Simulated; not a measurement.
# Sn4S4Se, PBE: a self-consistent calculation at fixed positions

Program: an electronic-structure code (development build), plane waves with its own PAW datasets. The cell is a crystal's, with a point defect. It was generated, and needn't be a real material.

## Input

Lengths are in Å, energies in eV and positions fractional. Keys for the starting density, mixing and convergence are left out.

```yaml
crystal:
  lattice:
    - [11.483921, -0.020588, -0.204269]
    - [-0.007366, 4.008929, -0.034803]
    - [-0.076547, -0.036453, 4.355535]
  atoms:
    - { symbol: Sn, position: [0.124031, 0.25444, 0.098646] }
    - { symbol: Sn, position: [0.377901, 0.693543, 0.634559] }
    - { symbol: Sn, position: [0.628512, 0.240491, 0.447395] }
    - { symbol: Sn, position: [0.85112, 0.748882, 0.919505] }
    - { symbol: S, position: [0.83827, 0.309348, 0.539961] }
    - { symbol: S, position: [0.632851, 0.729857, 0.016544] }
    - { symbol: S, position: [0.334074, 0.263441, 0.031316] }
    - { symbol: S, position: [0.178136, 0.711415, 0.494261] }
    - { symbol: Se, position: [0.477713, 0.585115, 0.048539] }
kpoints:
  mp_grid: { grid: [2, 5, 4], shift: [0.5, 0.0, 0.5] }
magnetization:
  spin_polarized: false
scf:
  occupations: { method: fermi_dirac }
  lower_state_search: "off"
hamiltonian:
  pseudopotentials: { kind: paw }
  xc: pbe
basis:
  ecutwfc: 420
```

## Result

- Free energy: -33168.2997 eV per cell, -3685.3666 eV per atom (its zero depends on the PAW datasets)
- Energy extrapolated to zero smearing: -33168.2559 eV per cell
- Valence electrons: 96
- k-points at the start of the run: 20
- Spin: not polarised

Electrons near each atom are the smooth valence density's integral over a sphere (radii in Å: Sn 1.40, S 1.32, Se 1.40). The spheres may overlap, only waves up to 11 Å⁻¹ are summed, and the values aren't ionic charges.

| Atom | Electrons |
|---|---|
| Sn 1 | 12.17 |
| Sn 2 | 12.69 |
| Sn 3 | 12.23 |
| Sn 4 | 12.20 |
| S 5 | 5.42 |
| S 6 | 5.98 |
| S 7 | 5.74 |
| S 8 | 5.39 |
| Se 9 | 16.42 |

Long-wave Fourier components of the smooth valence density, as its integral over the cell times exp(-iG·r), in electrons:

| h k l | d, Å | Re | Im |
|---|---|---|---|
| 1 0 0 | 11.479 | -17.9 | -1.43 |
| 2 0 0 | 5.739 | 2.34 | 3.36 |
| 0 0 1 | 4.353 | 13.2 | -0.87 |
| 1 0 -1 | 4.119 | 4.64 | -3.18 |
| 1 0 1 | 4.023 | 0.13 | -2.30 |
| 0 1 0 | 4.008 | -17.2 | 5.93 |
| 3 0 0 | 3.826 | -14.0 | -6.46 |
| 1 -1 0 | 3.789 | 11.8 | 12.0 |
| 1 1 0 | 3.780 | 11.6 | -4.08 |
| 2 0 -1 | 3.529 | 29.3 | 9.60 |
| 2 0 1 | 3.411 | -8.32 | 0.91 |
| 2 -1 0 | 3.293 | 16.6 | -10.6 |
| 2 1 0 | 3.280 | -33.5 | -2.09 |
| 0 1 -1 | 2.974 | 7.97 | 7.67 |

This state isn't known to be the ground state.
